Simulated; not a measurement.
# CuP, HSE06: a self-consistent calculation at fixed positions

Program: an electronic-structure code (development build), plane waves with its own PAW datasets. The cell is a known structure type with other elements put in, at an estimated volume. It was generated, and needn't be a real material.

## Input

Lengths are in Å, energies in eV and positions fractional. Keys for the starting density, mixing and convergence are left out.

```yaml
crystal:
  lattice:
    - [0.0, 3.430802, 0.0]
    - [3.430802, 0.0, 0.0]
    - [1.715401, 1.715401, -2.670043]
  atoms:
    - { symbol: Cu, position: [0.0, 0.0, 0.0], spin: 1.0 }
    - { symbol: P, position: [0.428, 0.428, 0.144], spin: 0.0 }
kpoints:
  mp_grid: { grid: [4, 4, 4], shift: [0, 0, 0] }
magnetization:
  spin_polarized: true
scf:
  occupations: { method: cold, width: 0.0166 }
hamiltonian:
  pseudopotentials: { kind: paw }
  xc: hse06
basis:
  ecutwfc: 420
```

## Result

The hybrid ran on the mesh above. Its free energy and density were then corrected to a 6×6×7 mesh, by adding the change that a PBE run showed between the two meshes.

- Free energy: -7379.4715 eV per cell, -3689.7357 eV per atom (its zero depends on the PAW datasets)
- Valence electrons: 24
- Spin: collinear
- Total spin moment of the cell: about 0.0 μB

Electrons near each atom are the smooth valence density's integral over a sphere (radii in Å: Cu 1.40, P 1.39). The spheres may overlap, only waves up to 11 Å⁻¹ are summed, and the values aren't ionic charges. The spin moments are the program's own, from other spheres that don't overlap.

| Atom | Electrons | Spin moment, μB |
|---|---|---|
| Cu 1 | 18.73 | 0.02 |
| P 2 | 4.42 | 0.04 |

Long-wave Fourier components of the smooth valence density, as its integral over the cell times exp(-iG·r), in electrons:

| h k l | d, Å | Re | Im |
|---|---|---|---|
| 0 1 0 | 2.886 | 12.9 | -0.71 |
| 0 1 1 | 2.886 | 12.9 | 0.72 |
| 1 0 0 | 2.886 | 12.9 | -0.71 |
| 1 0 1 | 2.886 | 12.9 | 0.72 |
| 0 0 1 | 2.670 | 14.5 | -0.94 |
| 1 1 1 | 2.426 | 13.9 | 0.00 |
| 1 -1 0 | 2.426 | 13.9 | 0.00 |
| 1 1 0 | 1.796 | 10.4 | 0.03 |
| 1 1 2 | 1.796 | 10.4 | -0.05 |
| 1 -1 1 | 1.796 | 10.4 | -0.04 |
| 1 -1 -1 | 1.796 | 10.4 | 0.04 |
| 0 2 1 | 1.715 | 9.92 | 0.00 |
| 2 0 1 | 1.715 | 9.92 | 0.00 |
| 0 1 2 | 1.580 | 9.18 | -0.11 |

This state isn't known to be the ground state.
